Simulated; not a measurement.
# Zn3Sc3Fe2O5Cl2Sr3, PBE: a self-consistent calculation at fixed positions

Program: an electronic-structure code (development build), plane waves with its own PAW datasets. The cell is a stack of two films. It was generated, and needn't be a real material.

## Input

Lengths are in Å, energies in eV and positions fractional. Keys for the starting density, mixing and convergence are left out.

```yaml
crystal:
  lattice:
    - [3.717964, -0.000248, -0.018596]
    - [-0.000248, 3.653055, -0.031478]
    - [-0.119956, -0.203055, 23.498846]
  atoms:
    - { symbol: Zn, position: [0.792089, 0.636282, 0.087597] }
    - { symbol: Zn, position: [0.773258, 0.638764, 0.216841] }
    - { symbol: Zn, position: [0.783039, 0.586726, 0.341641] }
    - { symbol: Sc, position: [0.149255, 0.151346, 0.030776] }
    - { symbol: Sc, position: [0.231605, 0.120366, 0.159408] }
    - { symbol: Sc, position: [0.251627, 0.155339, 0.287487] }
    - { symbol: Fe, position: [0.307358, 0.59435, 0.43574] }
    - { symbol: Fe, position: [0.815997, 0.133776, 0.845957] }
    - { symbol: O, position: [0.837242, 0.090799, 0.936916] }
    - { symbol: O, position: [0.791521, 0.623753, 0.445382] }
    - { symbol: O, position: [0.304509, 0.13721, 0.445609] }
    - { symbol: O, position: [0.333887, 0.118704, 0.832669] }
    - { symbol: O, position: [0.820659, 0.602397, 0.836813] }
    - { symbol: Cl, position: [0.338854, 0.573853, 0.577806] }
    - { symbol: Cl, position: [0.824384, 0.12846, 0.696905] }
    - { symbol: Sr, position: [0.317142, 0.655342, 0.937651] }
    - { symbol: Sr, position: [0.828642, 0.15409, 0.530496] }
    - { symbol: Sr, position: [0.315016, 0.589531, 0.753447] }
kpoints:
  mp_grid: { grid: [5, 5, 1], shift: [0.5, 0.5, 0.5] }
magnetization:
  spin_polarized: false
scf:
  occupations: { method: fermi_dirac }
  lower_state_search: "off"
hamiltonian:
  pseudopotentials: { kind: paw }
  xc: pbe
basis:
  ecutwfc: 420
```

## Result

- Free energy: -40962.9779 eV per cell, -2275.7210 eV per atom (its zero depends on the PAW datasets)
- Energy extrapolated to zero smearing: -40962.7160 eV per cell
- Valence electrons: 175
- k-points at the start of the run: 13
- Spin: not polarised

Electrons near each atom are the smooth valence density's integral over a sphere (radii in Å: Zn 1.40, Sc 1.40, Fe 1.40, O 0.95, Cl 1.28, Sr 1.40). The spheres may overlap, only waves up to 11 Å⁻¹ are summed, and the values aren't ionic charges.

| Atom | Electrons |
|---|---|
| Zn 1 | 11.29 |
| Zn 2 | 11.23 |
| Zn 3 | 11.14 |
| Sc 4 | 9.59 |
| Sc 5 | 9.45 |
| Sc 6 | 9.44 |
| Fe 7 | 16.89 |
| Fe 8 | 16.91 |
| O 9 | 5.59 |
| O 10 | 5.65 |
| O 11 | 5.69 |
| O 12 | 5.69 |
| O 13 | 5.72 |
| Cl 14 | 6.33 |
| Cl 15 | 6.28 |
| Sr 16 | 8.15 |
| Sr 17 | 8.14 |
| Sr 18 | 8.09 |

Long-wave Fourier components of the smooth valence density, as its integral over the cell times exp(-iG·r), in electrons:

| h k l | d, Å | Re | Im |
|---|---|---|---|
| 0 0 1 | 23.495 | 6.12 | -9.04 |
| 0 0 2 | 11.748 | 3.05 | 28.5 |
| 0 0 3 | 7.832 | -26.7 | -11.0 |
| 0 0 4 | 5.874 | -2.93 | -1.75 |
| 0 0 5 | 4.699 | 1.09 | -20.9 |
| 0 0 6 | 3.916 | -1.17 | 0.98 |
| 1 0 0 | 3.718 | 11.2 | 5.99 |
| 1 0 -1 | 3.678 | 16.6 | 11.1 |
| 1 0 1 | 3.666 | 7.87 | 9.19 |
| 0 1 0 | 3.653 | -10.6 | -1.90 |
| 0 1 -1 | 3.619 | 4.98 | -22.3 |
| 0 1 1 | 3.600 | 31.6 | 6.66 |
| 1 0 -2 | 3.555 | 2.59 | -9.22 |
| 1 0 2 | 3.534 | -2.61 | -14.3 |

This state isn't known to be the ground state.
